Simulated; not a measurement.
# Ca4Mg8Sb8, r2SCAN: a self-consistent calculation at fixed positions

Program: an electronic-structure code (development build), plane waves with its own PAW datasets. The cell is disordered. It was generated, and needn't be a real material.

## Input

Lengths are in Å, energies in eV and positions fractional. Keys for the starting density, mixing and convergence are left out.

```yaml
crystal:
  lattice:
    - [9.49094, 0.491792, 0.750978]
    - [0.278514, 8.877451, -0.828006]
    - [0.6005, -1.863436, 7.767603]
  atoms:
    - { symbol: Ca, position: [0.165514, 0.386382, 0.90901] }
    - { symbol: Ca, position: [0.476069, 0.958531, 0.466419] }
    - { symbol: Ca, position: [0.075873, 0.872785, 0.218361] }
    - { symbol: Ca, position: [0.21575, 0.253372, 0.396683] }
    - { symbol: Mg, position: [0.53944, 0.236205, 0.829294] }
    - { symbol: Mg, position: [0.127302, 0.016323, 0.634947] }
    - { symbol: Mg, position: [0.54923, 0.548636, 0.135853] }
    - { symbol: Mg, position: [0.876162, 0.094187, 0.053377] }
    - { symbol: Mg, position: [0.862084, 0.588726, 0.160654] }
    - { symbol: Mg, position: [0.153579, 0.7136, 0.784279] }
    - { symbol: Mg, position: [0.427648, 0.468253, 0.648253] }
    - { symbol: Mg, position: [0.506383, 0.775644, 0.918133] }
    - { symbol: Sb, position: [0.26456, 0.043159, 0.965044] }
    - { symbol: Sb, position: [0.809032, 0.937266, 0.554674] }
    - { symbol: Sb, position: [0.861783, 0.27234, 0.780566] }
    - { symbol: Sb, position: [0.547002, 0.117791, 0.148407] }
    - { symbol: Sb, position: [0.712814, 0.251097, 0.457151] }
    - { symbol: Sb, position: [0.971298, 0.568676, 0.499471] }
    - { symbol: Sb, position: [0.651984, 0.643567, 0.511578] }
    - { symbol: Sb, position: [0.268055, 0.658626, 0.393807] }
kpoints:
  mp_grid: { grid: [2, 2, 3], shift: [0.0, 0.5, 0.0] }
magnetization:
  spin_polarized: false
scf:
  occupations: { method: fermi_dirac }
  lower_state_search: "off"
hamiltonian:
  pseudopotentials: { kind: paw }
  xc: r2scan
basis:
  ecutwfc: 500
```

## Result

- Free energy: -74693.5996 eV per cell, -3734.6800 eV per atom (its zero depends on the PAW datasets)
- Energy extrapolated to zero smearing: -74693.4668 eV per cell
- Valence electrons: 240
- k-points at the start of the run: 6
- Spin: not polarised

Electrons near each atom are the smooth valence density's integral over a sphere (radii in Å: Ca 1.40, Mg 1.40, Sb 1.40). The spheres may overlap, only waves up to 11 Å⁻¹ are summed, and the values aren't ionic charges.

| Atom | Electrons |
|---|---|
| Ca 1 | 8.33 |
| Ca 2 | 8.34 |
| Ca 3 | 8.37 |
| Ca 4 | 8.33 |
| Mg 5 | 8.76 |
| Mg 6 | 8.82 |
| Mg 7 | 8.73 |
| Mg 8 | 8.67 |
| Mg 9 | 8.76 |
| Mg 10 | 8.79 |
| Mg 11 | 8.81 |
| Mg 12 | 8.70 |
| Sb 13 | 13.11 |
| Sb 14 | 13.05 |
| Sb 15 | 13.08 |
| Sb 16 | 13.11 |
| Sb 17 | 12.99 |
| Sb 18 | 13.02 |
| Sb 19 | 13.09 |
| Sb 20 | 13.10 |

Long-wave Fourier components of the smooth valence density, as the integral over the cell of the density times exp(-iG·r), in electrons:

| h k l | d, Å | Re | Im |
|---|---|---|---|
| 1 0 0 | 9.364 | -5.32 | 5.86 |
| 0 1 0 | 8.385 | 4.80 | -4.33 |
| 0 0 1 | 7.478 | -23.7 | 6.15 |
| 0 1 -1 | 6.826 | 4.87 | -20.0 |
| 1 1 0 | 6.684 | 15.3 | 1.13 |
| 1 0 1 | 6.407 | -3.25 | -9.22 |
| 1 -1 0 | 5.885 | -15.2 | -8.47 |
| 1 -1 1 | 5.663 | -14.8 | -4.03 |
| 1 0 -1 | 5.406 | -12.2 | -22.0 |
| 1 1 -1 | 5.380 | -8.17 | -24.6 |
| 0 1 1 | 4.836 | 28.4 | -18.0 |
| 2 0 0 | 4.682 | -3.25 | -10.2 |
| 1 1 1 | 4.663 | 4.27 | -2.14 |
| 2 1 0 | 4.329 | -1.31 | 7.72 |

This state isn't known to be the ground state.
